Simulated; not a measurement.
# Mn2Pd2, r2SCAN: a self-consistent calculation at fixed positions

Program: an electronic-structure code (development build), plane waves with its own PAW datasets. The cell is a known structure type with other elements put in, at an estimated volume. It was generated, and needn't be a real material.

## Input

Lengths are in Å, energies in eV and positions fractional. Keys for the starting density, mixing and convergence are left out.

```yaml
crystal:
  lattice:
    - [3.79546909, 0.0, 0.0]
    - [0.0, 3.79546909, 0.0]
    - [0.0, 0.0, 3.27021515]
  atoms:
    - { symbol: Mn, position: [0.0, 0.0, 0.0] }
    - { symbol: Pd, position: [0.0, 0.5, 0.5] }
    - { symbol: Pd, position: [0.5, 0.0, 0.5] }
    - { symbol: Mn, position: [0.5, 0.5, 0.0] }
kpoints:
  mp_grid: { grid: [5, 5, 6], shift: [0.0, 0.0, 0.0] }
magnetization:
  spin_polarized: false
scf:
  occupations: { method: tetrahedron }
  lower_state_search: "off"
hamiltonian:
  pseudopotentials: { kind: paw }
  xc: r2scan
basis:
  ecutwfc: 500
```

## Result

- Free energy: -21776.3234 eV per cell, -5444.0809 eV per atom (its zero depends on the PAW datasets)
- Valence electrons: 66
- k-points at the start of the run: 24
- Spin: not polarised

Electrons near each atom are the smooth valence density's integral over a sphere (radii in Å: Mn 1.40, Pd 1.40). The spheres may overlap, only waves up to 11 Å⁻¹ are summed, and the values aren't ionic charges.

| Atom | Electrons |
|---|---|
| Mn 1 | 15.09 |
| Pd 2 | 17.89 |
| Pd 3 | 17.89 |
| Mn 4 | 15.09 |

Long-wave Fourier components of the smooth valence density, as its integral over the cell times exp(-iG·r), in electrons:

| h k l | d, Å | Re | Im |
|---|---|---|---|
| 0 0 1 | 3.270 | -2.83 | 0.00 |
| 1 1 0 | 2.684 | -1.82 | 0.00 |
| 1 -1 0 | 2.684 | -1.82 | 0.00 |
| 1 1 1 | 2.075 | 31.0 | 0.00 |
| 1 1 -1 | 2.075 | 31.0 | 0.00 |
| 1 -1 1 | 2.075 | 31.0 | 0.00 |
| 1 -1 -1 | 2.075 | 31.0 | 0.00 |
| 0 2 0 | 1.898 | 27.6 | 0.00 |
| 2 0 0 | 1.898 | 27.6 | 0.00 |
| 0 2 1 | 1.641 | 1.49 | 0.00 |
| 0 2 -1 | 1.641 | 1.49 | 0.00 |
| 2 0 1 | 1.641 | 1.49 | 0.00 |
| 2 0 -1 | 1.641 | 1.49 | 0.00 |
| 0 0 2 | 1.635 | 22.0 | 0.00 |

This state isn't known to be the ground state.
